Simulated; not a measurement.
# Tl4Zr2S6, a composed functional: a self-consistent calculation at fixed positions

Program: an electronic-structure code (development build), plane waves with its own PAW datasets. The cell is a slab in vacuum. It was generated, and needn't be a real material.

## Input

Lengths are in Å, energies in eV and positions fractional. Keys for the starting density, mixing and convergence are left out.

```yaml
crystal:
  lattice:
    - [7.827044, 0.0, 0.0]
    - [-0.5061, -9.794907, 0.0]
    - [0.0, 0.0, 19.13307547]
  atoms:
    - { symbol: Tl, position: [0.069708, 0.642576, 0.54892066] }
    - { symbol: Tl, position: [0.914556, 0.330177, 0.44425686] }
    - { symbol: Tl, position: [0.766504, 0.989294, 0.53655883] }
    - { symbol: Tl, position: [0.224701, 0.00226, 0.45485188] }
    - { symbol: Zr, position: [0.414323, 0.342589, 0.55117277] }
    - { symbol: Zr, position: [0.602606, 0.652362, 0.44798062] }
    - { symbol: S, position: [0.151773, 0.183918, 0.54707614] }
    - { symbol: S, position: [0.853748, 0.804399, 0.44589303] }
    - { symbol: S, position: [0.452029, 0.793729, 0.55170438] }
    - { symbol: S, position: [0.559807, 0.214141, 0.46231594] }
    - { symbol: S, position: [0.674459, 0.520554, 0.55574314] }
    - { symbol: S, position: [0.295538, 0.490616, 0.45932387] }
kpoints:
  mp_grid: { grid: [3, 2, 1], shift: [0.0, 0.0, 0.0] }
magnetization:
  spin_polarized: false
scf:
  occupations: { method: fermi_dirac, width: 0.0264 }
  lower_state_search: "off"
hamiltonian:
  pseudopotentials: { kind: paw }
  xc:
    exchange: { pbe: { weight: 1.0, kappa: 1.164, mu: 0.1331 } }
    correlation: pbe
efield:
  axis: 3
  dipole_correction: true
basis:
  ecutwfc: 420
```

## Result

- Free energy: -58775.2558 eV per cell, -4897.9380 eV per atom (its zero depends on the PAW datasets)
- Energy extrapolated to zero smearing: -58775.2558 eV per cell
- Valence electrons: 112
- k-points at the start of the run: 4
- Spin: not polarised

Electrons near each atom are the smooth valence density's integral over a sphere (radii in Å: Tl 1.40, Zr 1.40, S 1.32). The spheres may overlap, only waves up to 11 Å⁻¹ are summed, and the values aren't ionic charges.

| Atom | Electrons |
|---|---|
| Tl 1 | 11.15 |
| Tl 2 | 11.13 |
| Tl 3 | 11.21 |
| Tl 4 | 11.20 |
| Zr 5 | 10.00 |
| Zr 6 | 9.90 |
| S 7 | 5.28 |
| S 8 | 5.32 |
| S 9 | 5.09 |
| S 10 | 5.23 |
| S 11 | 5.27 |
| S 12 | 5.27 |

Long-wave Fourier components of the smooth valence density, as the integral over the cell of the density times exp(-iG·r), in electrons:

| h k l | d, Å | Re | Im |
|---|---|---|---|
| 0 0 1 | 19.133 | -105 | -0.41 |
| 0 1 0 | 9.795 | -5.60 | -0.18 |
| 0 0 2 | 9.566 | 85.3 | 0.69 |
| 0 1 1 | 8.719 | 3.61 | -0.77 |
| 0 1 -1 | 8.719 | 6.02 | 1.31 |
| 1 0 0 | 7.817 | -1.50 | 1.82 |
| 1 0 1 | 7.236 | 3.46 | -3.35 |
| 1 0 -1 | 7.236 | -0.40 | 0.10 |
| 0 1 2 | 6.844 | -0.50 | 1.31 |
| 0 1 -2 | 6.844 | -4.89 | -2.25 |
| 0 0 3 | 6.378 | -58.2 | -0.71 |
| 1 -1 0 | 6.269 | 11.2 | -0.41 |
| 1 0 2 | 6.053 | -4.83 | 3.99 |
| 1 0 -2 | 6.053 | 1.68 | -1.79 |

This state isn't known to be the ground state.
